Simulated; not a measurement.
# YS, HSE06: a self-consistent calculation at fixed positions

Program: an electronic-structure code (development build), plane waves with its own PAW datasets. The cell matches entry 1539528 of the Crystallography Open Database, at 1.044 times its volume per atom.

## Input

Lengths are in Å, energies in eV and positions fractional. Keys for the starting density, mixing and convergence are left out.

```yaml
crystal:
  lattice:
    - [0.0, 2.783186, 2.783186]
    - [2.783186, 0.0, 2.783186]
    - [2.783186, 2.783186, 0.0]
  atoms:
    - { symbol: "Y", position: [0.5, 0.5, 0.5] }
    - { symbol: S, position: [0.0, 0.0, 0.0] }
kpoints:
  mp_grid: { grid: [3, 3, 3], shift: [0, 0, 0] }
magnetization:
  spin_polarized: false
scf:
  occupations: { method: fermi_dirac }
hamiltonian:
  pseudopotentials: { kind: paw }
  xc: hse06
basis:
  ecutwfc: 420
```

## Result

The hybrid ran on the mesh above. Its free energy and density were then corrected to a 6×6×6 mesh, by adding the change that a PBE run showed between the two meshes.

- Free energy: -4757.9783 eV per cell, -2378.9892 eV per atom (its zero depends on the PAW datasets)
- Valence electrons: 17
- k-points at the start of the run: 4
- Spin: not polarised

Electrons near each atom are the smooth valence density's integral over a sphere (radii in Å: Y 1.40, S 1.32). The spheres may overlap, only waves up to 11 Å⁻¹ are summed, and the values aren't ionic charges.

| Atom | Electrons |
|---|---|
| Y 1 | 8.89 |
| S 2 | 5.51 |

Long-wave Fourier components of the smooth valence density, as its integral over the cell times exp(-iG·r), in electrons:

| h k l | d, Å | Re | Im |
|---|---|---|---|
| 0 0 1 | 3.214 | -2.66 | 0.00 |
| 0 1 0 | 3.214 | -2.66 | 0.00 |
| 1 0 0 | 3.214 | -2.66 | 0.00 |
| 1 1 1 | 3.214 | -2.66 | 0.00 |
| 0 1 1 | 2.783 | 7.05 | 0.00 |
| 1 0 1 | 2.783 | 7.05 | 0.00 |
| 1 1 0 | 2.783 | 7.05 | 0.00 |
| 0 1 -1 | 1.968 | 3.46 | 0.00 |
| 1 0 -1 | 1.968 | 3.46 | 0.00 |
| 1 1 2 | 1.968 | 3.46 | 0.00 |
| 1 -1 0 | 1.968 | 3.46 | 0.00 |
| 1 2 1 | 1.968 | 3.46 | 0.00 |
| 2 1 1 | 1.968 | 3.46 | 0.00 |
| 0 1 2 | 1.678 | -1.68 | 0.00 |

This state isn't known to be the ground state.
